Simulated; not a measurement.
# La3InO, PBE: a self-consistent calculation at fixed positions

Program: an electronic-structure code (development build), plane waves with its own PAW datasets. The cell is a known structure type with other elements put in, at an estimated volume. It was generated, and needn't be a real material.

## Input

Lengths are in Å, energies in eV and positions fractional. Keys for the starting density, mixing and convergence are left out.

```yaml
crystal:
  lattice:
    - [4.999062, 0.0, 0.0]
    - [0.0, 4.999062, 0.0]
    - [0.0, 0.0, 4.999062]
  atoms:
    - { symbol: La, position: [0.0, 0.5, 0.5] }
    - { symbol: La, position: [0.5, 0.0, 0.5] }
    - { symbol: La, position: [0.5, 0.5, 0.0] }
    - { symbol: In, position: [0.0, 0.0, 0.0] }
    - { symbol: O, position: [0.5, 0.5, 0.5] }
kpoints:
  mp_grid: { grid: [4, 4, 4], shift: [0.0, 0.0, 0.0] }
magnetization:
  spin_polarized: false
scf:
  occupations: { method: cold, width: 0.0197 }
  lower_state_search: "off"
hamiltonian:
  pseudopotentials: { kind: paw }
  xc: pbe
basis:
  ecutwfc: 420
```

## Result

- Free energy: -24920.1435 eV per cell, -4984.0287 eV per atom (its zero depends on the PAW datasets)
- Energy extrapolated to zero smearing: -24920.1434 eV per cell
- Valence electrons: 52
- k-points at the start of the run: 10
- Spin: not polarised

Electrons near each atom are the smooth valence density's integral over a sphere (radii in Å: La 1.40, In 1.40, O 0.95). The spheres may overlap, only waves up to 11 Å⁻¹ are summed, and the values aren't ionic charges.

| Atom | Electrons |
|---|---|
| La 1 | 8.34 |
| La 2 | 8.34 |
| La 3 | 8.34 |
| In 4 | 11.52 |
| O 5 | 5.69 |

Long-wave Fourier components of the smooth valence density, as its integral over the cell times exp(-iG·r), in electrons:

| h k l | d, Å | Re | Im |
|---|---|---|---|
| 0 0 1 | 4.999 | -2.20 | 0.00 |
| 0 1 0 | 4.999 | -2.20 | 0.00 |
| 1 0 0 | 4.999 | -2.20 | 0.00 |
| 0 1 1 | 3.535 | 8.38 | 0.00 |
| 0 1 -1 | 3.535 | 8.38 | 0.00 |
| 1 0 1 | 3.535 | 8.38 | 0.00 |
| 1 0 -1 | 3.535 | 8.38 | 0.00 |
| 1 1 0 | 3.535 | 8.38 | 0.00 |
| 1 -1 0 | 3.535 | 8.38 | 0.00 |
| 1 1 1 | 2.886 | 14.0 | 0.00 |
| 1 1 -1 | 2.886 | 14.0 | 0.00 |
| 1 -1 1 | 2.886 | 14.0 | 0.00 |
| 1 -1 -1 | 2.886 | 14.0 | 0.00 |
| 0 0 2 | 2.499 | 18.5 | 0.00 |

This state isn't known to be the ground state.
